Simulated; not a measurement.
# AgHg2Ti, PBE: a self-consistent calculation at fixed positions

Program: an electronic-structure code (development build), plane waves with its own PAW datasets. The cell is disordered. It was generated, and needn't be a real material.

## Input

Lengths are in Å, energies in eV and positions fractional. Keys for the starting density, mixing and convergence are left out.

```yaml
crystal:
  lattice:
    - [4.913028, 0.314152, -0.850867]
    - [-0.393043, 4.650404, -0.472579]
    - [1.047184, 0.287728, 2.90762]
  atoms:
    - { symbol: Ag, position: [0.398406, 0.572529, 0.056627] }
    - { symbol: Hg, position: [0.85262, 0.351528, 0.193977] }
    - { symbol: Hg, position: [0.733521, 0.864166, 0.496789] }
    - { symbol: Ti, position: [0.238748, 0.108936, 0.574586] }
kpoints:
  mp_grid: { grid: [4, 4, 6], shift: [0.5, 0.0, 0.0] }
magnetization:
  spin_polarized: false
scf:
  occupations: { method: fermi_dirac }
  lower_state_search: "off"
hamiltonian:
  pseudopotentials: { kind: paw }
  xc: pbe
basis:
  ecutwfc: 420
```

## Result

- Free energy: -37714.5270 eV per cell, -9428.6318 eV per atom (its zero depends on the PAW datasets)
- Energy extrapolated to zero smearing: -37714.4608 eV per cell
- Valence electrons: 71
- k-points at the start of the run: 48
- Spin: not polarised

Electrons near each atom are the smooth valence density's integral over a sphere (radii in Å: Ag 1.40, Hg 1.40, Ti 1.40). The spheres may overlap, only waves up to 11 Å⁻¹ are summed, and the values aren't ionic charges.

| Atom | Electrons |
|---|---|
| Ag 1 | 18.34 |
| Hg 2 | 18.97 |
| Hg 3 | 18.98 |
| Ti 4 | 10.87 |

Long-wave Fourier components of the smooth valence density, as its integral over the cell times exp(-iG·r), in electrons:

| h k l | d, Å | Re | Im |
|---|---|---|---|
| 1 0 0 | 4.916 | -4.02 | 10.4 |
| 0 1 0 | 4.689 | -5.87 | 0.14 |
| 1 1 0 | 3.397 | 1.52 | -9.27 |
| 1 -1 0 | 3.389 | 7.39 | 16.5 |
| 0 0 1 | 3.053 | -2.83 | -13.3 |
| 1 0 1 | 2.829 | 3.85 | -12.2 |
| 0 1 -1 | 2.595 | -18.7 | -14.7 |
| 0 1 1 | 2.523 | -26.9 | 8.43 |
| 2 0 0 | 2.458 | -15.7 | 17.0 |
| 1 -1 1 | 2.452 | -4.13 | 14.8 |
| 1 0 -1 | 2.408 | -13.3 | -5.17 |
| 1 1 1 | 2.394 | 15.6 | -10.5 |
| 0 2 0 | 2.344 | 3.20 | 5.12 |
| 2 1 0 | 2.179 | -7.03 | -14.7 |

This state isn't known to be the ground state.
